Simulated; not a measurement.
# CsO2Ni3, PBE: a self-consistent calculation at fixed positions

Program: an electronic-structure code (development build), plane waves with its own PAW datasets. The cell is a known structure type with other elements put in, then strained and with its atoms displaced. It was generated, and needn't be a real material.

## Input

Lengths are in Å, energies in eV and positions fractional. Keys for the starting density, mixing and convergence are left out.

```yaml
crystal:
  lattice:
    - [2.628821, 4.567556, 0.033568]
    - [-2.770864, 4.649565, -0.005997]
    - [0.041012, 0.0165, 5.313435]
  atoms:
    - { symbol: Cs, position: [0.013068, 0.015806, 0.513458] }
    - { symbol: O, position: [0.275649, 0.34941, 0.205764] }
    - { symbol: O, position: [0.700343, 0.634797, 0.794545] }
    - { symbol: Ni, position: [0.503663, 0.971843, 0.964367] }
    - { symbol: Ni, position: [0.53127, 0.443209, 0.997575] }
    - { symbol: Ni, position: [0.966046, 0.506592, 0.996187] }
kpoints:
  mp_grid: { grid: [4, 4, 4], shift: [0.5, 0.0, 0.0] }
magnetization:
  spin_polarized: false
scf:
  occupations: { method: fermi_dirac }
  lower_state_search: "off"
hamiltonian:
  pseudopotentials: { kind: paw }
  xc: pbe
basis:
  ecutwfc: 420
```

## Result

- Free energy: -24322.3909 eV per cell, -4053.7318 eV per atom (its zero depends on the PAW datasets)
- Energy extrapolated to zero smearing: -24322.2881 eV per cell
- Valence electrons: 75
- k-points at the start of the run: 32
- Spin: not polarised

Electrons near each atom are the smooth valence density's integral over a sphere (radii in Å: Cs 1.40, O 0.95, Ni 1.38). The spheres may overlap, only waves up to 11 Å⁻¹ are summed, and the values aren't ionic charges.

| Atom | Electrons |
|---|---|
| Cs 1 | 6.69 |
| O 2 | 5.57 |
| O 3 | 5.78 |
| Ni 4 | 17.62 |
| Ni 5 | 17.53 |
| Ni 6 | 18.65 |

Long-wave Fourier components of the smooth valence density, as its integral over the cell times exp(-iG·r), in electrons:

| h k l | d, Å | Re | Im |
|---|---|---|---|
| 0 0 1 | 5.313 | 45.2 | 4.70 |
| 0 1 0 | 4.721 | -16.2 | -3.02 |
| 1 1 0 | 4.607 | -16.7 | -4.35 |
| 1 0 0 | 4.596 | -12.9 | 6.14 |
| 0 1 -1 | 3.546 | -12.0 | -4.29 |
| 0 1 1 | 3.511 | -27.2 | 0.96 |
| 1 0 1 | 3.504 | -27.8 | 3.11 |
| 1 1 1 | 3.492 | -11.4 | -3.86 |
| 1 1 -1 | 3.470 | -26.9 | 0.20 |
| 1 0 -1 | 3.449 | -9.42 | 9.93 |
| 1 2 0 | 2.705 | -0.33 | -8.09 |
| 1 -1 0 | 2.699 | -4.38 | -7.18 |
| 0 0 2 | 2.656 | 32.2 | 6.16 |
| 2 1 0 | 2.635 | -2.58 | -1.81 |

This state isn't known to be the ground state.
